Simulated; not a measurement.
# Tl3BTb, r2SCANh: a self-consistent calculation at fixed positions

Program: an electronic-structure code (development build), plane waves with its own PAW datasets. The cell is a known structure type with other elements put in, at an estimated volume. It was generated, and needn't be a real material.

## Input

Lengths are in Å, energies in eV and positions fractional. Keys for the starting density, mixing and convergence are left out.

```yaml
crystal:
  lattice:
    - [4.578238, 0.0, 0.0]
    - [0.0, 4.578238, 0.0]
    - [0.0, 0.0, 5.802896]
  atoms:
    - { symbol: Tl, position: [0.5, 0.5, 0.1201], spin: 0.0 }
    - { symbol: B, position: [0.5, 0.5, 0.68], spin: 0.0 }
    - { symbol: Tl, position: [0.0, 0.5, 0.5209], spin: 0.0 }
    - { symbol: Tl, position: [0.5, 0.0, 0.5209], spin: 0.0 }
    - { symbol: Tb, position: [0.0, 0.0, 0.0], spin: 6.0 }
kpoints:
  mp_grid: { grid: [4, 4, 3], shift: [0, 0, 0] }
magnetization:
  spin_polarized: true
scf:
  occupations: { method: methfessel_paxton, width: 0.1235 }
hamiltonian:
  pseudopotentials: { kind: paw }
  xc: r2scanh
basis:
  ecutwfc: 500
```

## Result

- Free energy: -44482.3835 eV per cell, -8896.4767 eV per atom (its zero depends on the PAW datasets)
- Energy extrapolated to zero smearing: -44482.3841 eV per cell
- Valence electrons: 61
- k-points at the start of the run: 12
- Spin: collinear
- Total spin moment of the cell: about 7.0 μB

Electrons near each atom are the smooth valence density's integral over a sphere (radii in Å: Tl 1.40, B 1.15, Tb 1.40). The spheres may overlap, only waves up to 11 Å⁻¹ are summed, and the values aren't ionic charges. The spin moments are the program's own, from other spheres that don't overlap.

| Atom | Electrons | Spin moment, μB |
|---|---|---|
| Tl 1 | 11.40 | 0.05 |
| B 2 | 2.43 | 0.13 |
| Tl 3 | 11.40 | 0.01 |
| Tl 4 | 11.40 | 0.01 |
| Tb 5 | 16.51 | 6.28 |

Long-wave Fourier components of the smooth valence density, as its integral over the cell times exp(-iG·r), in electrons:

| h k l | d, Å | Re | Im |
|---|---|---|---|
| 0 0 1 | 5.803 | 1.47 | -2.41 |
| 0 1 0 | 4.578 | 2.75 | 0.00 |
| 1 0 0 | 4.578 | 2.75 | 0.00 |
| 0 1 1 | 3.594 | 7.60 | 4.07 |
| 0 1 -1 | 3.594 | 7.60 | -4.07 |
| 1 0 1 | 3.594 | 7.60 | 4.07 |
| 1 0 -1 | 3.594 | 7.60 | -4.07 |
| 1 1 0 | 3.237 | 5.95 | 0.00 |
| 1 -1 0 | 3.237 | 5.95 | 0.00 |
| 0 0 2 | 2.901 | 23.6 | -11.2 |
| 1 1 1 | 2.827 | 27.9 | -5.01 |
| 1 1 -1 | 2.827 | 27.9 | 5.02 |
| 1 -1 1 | 2.827 | 27.9 | -5.02 |
| 1 -1 -1 | 2.827 | 27.9 | 5.02 |

This state isn't known to be the ground state. A hybrid can settle in a wrong state on a partly filled d or f shell, so these values are doubtful.
